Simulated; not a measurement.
# MnO3Pb, r2SCAN +U: a self-consistent calculation at fixed positions

Program: an electronic-structure code (development build), plane waves with its own PAW datasets. The cell is a known structure type with other elements put in, at an estimated volume. It was generated, and needn't be a real material.

## Input

Lengths are in Å, energies in eV and positions fractional. Keys for the starting density, mixing and convergence are left out.

```yaml
crystal:
  lattice:
    - [3.88257181, 0.0, 0.0]
    - [0.0, 3.88257181, 0.0]
    - [0.0, 0.0, 3.88257181]
  atoms:
    - { symbol: Mn, position: [0.0, 0.0, 0.0], spin: -1.25 }
    - { symbol: O, position: [0.5, 0.0, 0.0] }
    - { symbol: O, position: [0.0, 0.5, 0.0] }
    - { symbol: O, position: [0.0, 0.0, 0.5] }
    - { symbol: Pb, position: [0.5, 0.5, 0.5] }
kpoints:
  mp_grid: { grid: [5, 5, 5], shift: [0.0, 0.0, 0.0] }
magnetization:
  spin_polarized: true
scf:
  occupations: { method: fermi_dirac }
hamiltonian:
  pseudopotentials: { kind: paw }
  xc: r2scan
  hubbard:
    projectors: all-electron-ortho-atomic
    sites: [{ species: Mn, l: d, u_eff: 4.25 }]
basis:
  ecutwfc: 500
```

## Result

- Free energy: -17528.4342 eV per cell, -3505.6868 eV per atom (its zero depends on the PAW datasets)
- Valence electrons: 47
- Spin: collinear
- Total spin moment of the cell: about -3.0 μB

Electrons near each atom are the smooth valence density's integral over a sphere (radii in Å: Mn 1.40, O 0.95, Pb 1.40). The spheres may overlap, only waves up to 11 Å⁻¹ are summed, and the values aren't ionic charges. The spin moments are the program's own, from other spheres that don't overlap.

| Atom | Electrons | Spin moment, μB |
|---|---|---|
| Mn 1 | 15.33 | -3.30 |
| O 2 | 5.69 | 0.22 |
| O 3 | 5.69 | 0.22 |
| O 4 | 5.69 | 0.22 |
| Pb 5 | 11.74 | 0.06 |

Eigenvalues of the Hubbard occupation matrices (spin up; spin down):

- Mn 1 3d: 0.08 0.08 0.08 0.20 0.20; 0.69 0.69 0.99 0.99 0.99

Long-wave Fourier components of the smooth valence density, as its integral over the cell times exp(-iG·r), in electrons:

| h k l | d, Å | Re | Im |
|---|---|---|---|
| 0 0 1 | 3.883 | 7.42 | 0.00 |
| 0 1 0 | 3.883 | 7.42 | 0.00 |
| 1 0 0 | 3.883 | 7.42 | 0.00 |
| 0 1 1 | 2.745 | 12.1 | 0.00 |
| 0 1 -1 | 2.745 | 12.1 | 0.00 |
| 1 0 1 | 2.745 | 12.1 | 0.00 |
| 1 0 -1 | 2.745 | 12.1 | 0.00 |
| 1 1 0 | 2.745 | 12.1 | 0.00 |
| 1 -1 0 | 2.745 | 12.1 | 0.00 |
| 1 1 1 | 2.242 | -7.42 | 0.00 |
| 1 1 -1 | 2.242 | -7.42 | 0.00 |
| 1 -1 1 | 2.242 | -7.42 | 0.00 |
| 1 -1 -1 | 2.242 | -7.42 | 0.00 |
| 0 0 2 | 1.941 | 20.0 | 0.00 |

This state isn't known to be the ground state.
